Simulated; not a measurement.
# Ni4ZrCu, PBE: a self-consistent calculation at fixed positions

Program: an electronic-structure code (development build), plane waves with its own PAW datasets. The cell is a slab in vacuum. It was generated, and needn't be a real material.

## Input

Lengths are in Å, energies in eV and positions fractional. Keys for the starting density, mixing and convergence are left out.

```yaml
crystal:
  lattice:
    - [4.679549, 0.0, 0.0]
    - [2.328096, 4.194128, 0.0]
    - [0.0, 0.0, 19.50980243]
  atoms:
    - { symbol: Ni, position: [0.71294, 0.67252, 0.43866401] }
    - { symbol: Ni, position: [0.880044, 0.821366, 0.53966644] }
    - { symbol: Ni, position: [0.689128, 0.171317, 0.44037496] }
    - { symbol: Ni, position: [0.176624, 0.682454, 0.43567843] }
    - { symbol: Zr, position: [0.206729, 0.158742, 0.51371689] }
    - { symbol: Cu, position: [0.547328, 0.483229, 0.56432158] }
kpoints:
  mp_grid: { grid: [5, 4, 1], shift: [0.5, 0.5, 0.0] }
magnetization:
  spin_polarized: false
scf:
  occupations: { method: fermi_dirac }
  lower_state_search: "off"
hamiltonian:
  pseudopotentials: { kind: paw }
  xc: pbe
efield:
  axis: 3
  dipole_correction: true
basis:
  ecutwfc: 420
```

## Result

- Free energy: -34164.7474 eV per cell, -5694.1246 eV per atom (its zero depends on the PAW datasets)
- Energy extrapolated to zero smearing: -34164.6352 eV per cell
- Valence electrons: 103
- k-points at the start of the run: 10
- Spin: not polarised

Electrons near each atom are the smooth valence density's integral over a sphere (radii in Å: Ni 1.38, Zr 1.40, Cu 1.40). The spheres may overlap, only waves up to 11 Å⁻¹ are summed, and the values aren't ionic charges.

| Atom | Electrons |
|---|---|
| Ni 1 | 17.77 |
| Ni 2 | 17.62 |
| Ni 3 | 17.69 |
| Ni 4 | 17.74 |
| Zr 5 | 9.89 |
| Cu 6 | 18.28 |

Long-wave Fourier components of the smooth valence density, as its integral over the cell times exp(-iG·r), in electrons:

| h k l | d, Å | Re | Im |
|---|---|---|---|
| 0 0 1 | 19.510 | -95.9 | -7.44 |
| 0 0 2 | 9.755 | 76.3 | 13.1 |
| 0 0 3 | 6.503 | -48.3 | -15.7 |
| 0 0 4 | 4.878 | 17.3 | 14.6 |
| 0 1 0 | 4.194 | -11.5 | 19.6 |
| 0 1 1 | 4.100 | 13.3 | -20.0 |
| 0 1 -1 | 4.100 | 6.45 | -16.2 |
| 1 0 0 | 4.091 | -4.72 | 23.1 |
| 1 1 0 | 4.082 | 14.1 | 19.2 |
| 1 0 1 | 4.004 | 5.25 | -23.9 |
| 1 0 -1 | 4.004 | 2.19 | -19.0 |
| 1 1 1 | 3.995 | -9.17 | -16.3 |
| 1 1 -1 | 3.995 | -15.6 | -19.6 |
| 0 0 5 | 3.902 | 11.2 | -10.3 |

This state isn't known to be the ground state.
